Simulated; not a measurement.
# Pr3Sb3BeSe, PBE: a self-consistent calculation at fixed positions

Program: an electronic-structure code (development build), plane waves with its own PAW datasets. The cell is a stack of two films. It was generated, and needn't be a real material.

## Input

Lengths are in Å, energies in eV and positions fractional. Keys for the starting density, mixing and convergence are left out.

```yaml
crystal:
  lattice:
    - [4.090538, 0.003312, 0.08158]
    - [-2.048137, -3.593966, -0.056226]
    - [0.329074, 0.071896, 16.210499]
  atoms:
    - { symbol: Pr, position: [0.545859, 0.37858, 0.204214] }
    - { symbol: Pr, position: [0.131257, 0.750029, 0.496394] }
    - { symbol: Pr, position: [0.833944, 0.048213, 0.762499] }
    - { symbol: Sb, position: [0.199067, 0.625229, 0.069785] }
    - { symbol: Sb, position: [0.880646, 0.007981, 0.366247] }
    - { symbol: Sb, position: [0.468308, 0.31775, 0.612518] }
    - { symbol: Be, position: [0.90794, 0.279236, 0.925139] }
    - { symbol: Se, position: [0.571223, 0.610267, 0.957982] }
kpoints:
  mp_grid: { grid: [5, 5, 2], shift: [0.0, 0.5, 0.5] }
magnetization:
  spin_polarized: false
scf:
  occupations: { method: fermi_dirac }
  lower_state_search: "off"
hamiltonian:
  pseudopotentials: { kind: paw }
  xc: pbe
basis:
  ecutwfc: 420
```

## Result

- Free energy: -45818.4421 eV per cell, -5727.3053 eV per atom (its zero depends on the PAW datasets)
- Energy extrapolated to zero smearing: -45817.7092 eV per cell
- Valence electrons: 102
- k-points at the start of the run: 25
- Spin: not polarised

Electrons near each atom are the smooth valence density's integral over a sphere (radii in Å: Pr 1.40, Sb 1.40, Be 1.31, Se 1.40). The spheres may overlap, only waves up to 11 Å⁻¹ are summed, and the values aren't ionic charges.

| Atom | Electrons |
|---|---|
| Pr 1 | 10.37 |
| Pr 2 | 10.53 |
| Pr 3 | 10.37 |
| Sb 4 | 13.33 |
| Sb 5 | 13.16 |
| Sb 6 | 13.27 |
| Be 7 | 1.69 |
| Se 8 | 15.16 |

Long-wave Fourier components of the smooth valence density, as its integral over the cell times exp(-iG·r), in electrons:

| h k l | d, Å | Re | Im |
|---|---|---|---|
| 0 0 1 | 16.200 | 1.20 | -2.47 |
| 0 0 2 | 8.100 | 14.1 | -5.48 |
| 0 0 3 | 5.400 | 10.7 | -1.19 |
| 0 0 4 | 4.050 | 0.92 | 0.80 |
| 0 1 0 | 3.592 | -8.98 | 4.32 |
| 1 -1 0 | 3.555 | 14.9 | 3.04 |
| 1 0 0 | 3.551 | -7.84 | 3.72 |
| 0 1 -1 | 3.514 | -24.5 | 10.5 |
| 1 -1 1 | 3.501 | -1.33 | 15.8 |
| 0 1 1 | 3.501 | -15.1 | 13.5 |
| 1 0 1 | 3.491 | -13.8 | -6.50 |
| 1 0 -1 | 3.447 | -7.13 | 5.82 |
| 1 -1 -1 | 3.444 | 0.10 | 8.55 |
| 1 -1 2 | 3.304 | -21.4 | 8.74 |

This state isn't known to be the ground state.
